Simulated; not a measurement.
# PSiC2H5, r2SCAN: a self-consistent calculation at fixed positions

Program: an electronic-structure code (development build), plane waves with its own PAW datasets. The system is an isolated atom, molecule or cluster in a periodic box.

## Input

Lengths are in Å, energies in eV and positions fractional. Keys for the starting density, mixing and convergence are left out.

```yaml
crystal:
  lattice:
    - [14.271597, 0.0, 0.0]
    - [0.0, 17.717213, 0.0]
    - [0.0, 0.0, 14.687467]
  atoms:
    - { symbol: P, position: [0.470941445, 0.513109089, 0.456094235] }
    - { symbol: Si, position: [0.525050004, 0.611504382, 0.463241824] }
    - { symbol: C, position: [0.494111617, 0.442746183, 0.538507476] }
    - { symbol: C, position: [0.457793145, 0.370707125, 0.540487095] }
    - { symbol: H, position: [0.589628922, 0.62920593, 0.544273808] }
    - { symbol: H, position: [0.503465578, 0.669437253, 0.398751579] }
    - { symbol: H, position: [0.539485111, 0.455888549, 0.601248421] }
    - { symbol: H, position: [0.473242401, 0.330562747, 0.58696173] }
    - { symbol: H, position: [0.410371078, 0.361510461, 0.482584166] }
kpoints:
  mp_grid: { grid: [1, 1, 1], shift: [0.0, 0.0, 0.0] }
magnetization:
  spin_polarized: false
scf:
  occupations: { method: fermi_dirac }
  lower_state_search: "off"
hamiltonian:
  pseudopotentials: { kind: paw }
  xc: r2scan
basis:
  ecutwfc: 500
```

## Result

- Free energy: -1978.0239 eV per cell, -219.7804 eV per atom (its zero depends on the PAW datasets)
- Energy extrapolated to zero smearing: -1978.0239 eV per cell
- Valence electrons: 22
- k-points at the start of the run: 1
- Spin: not polarised

Electrons near each atom are the smooth valence density's integral over a sphere (radii in Å: P 1.39, Si 1.40, C 1.06, H 0.66). The spheres may overlap, only waves up to 11 Å⁻¹ are summed, and the values aren't ionic charges.

| Atom | Electrons |
|---|---|
| P 1 | 5.11 |
| Si 2 | 4.01 |
| C 3 | 4.39 |
| C 4 | 4.54 |
| H 5 | 0.69 |
| H 6 | 0.74 |
| H 7 | 0.81 |
| H 8 | 0.97 |
| H 9 | 0.86 |

Long-wave Fourier components of the smooth valence density, as its integral over the cell times exp(-iG·r), in electrons:

| h k l | d, Å | Re | Im |
|---|---|---|---|
| 0 1 0 | 17.717 | -17.5 | -1.70 |
| 0 0 1 | 14.688 | -20.2 | 0.35 |
| 1 0 0 | 14.272 | -20.6 | -1.40 |
| 0 1 1 | 11.307 | 18.5 | 1.51 |
| 0 1 -1 | 11.307 | 13.7 | 1.89 |
| 1 1 0 | 11.114 | 14.5 | 2.77 |
| 1 -1 0 | 11.114 | 18.3 | -0.54 |
| 1 0 1 | 10.235 | 18.8 | 0.99 |
| 1 0 -1 | 10.235 | 19.0 | 1.69 |
| 1 1 1 | 8.863 | -15.5 | -2.75 |
| 1 1 -1 | 8.863 | -11.1 | -2.70 |
| 1 -1 1 | 8.863 | -14.4 | 1.04 |
| 1 -1 -1 | 8.863 | -19.4 | 0.14 |
| 0 2 0 | 8.859 | 7.39 | 2.62 |

This state isn't known to be the ground state.
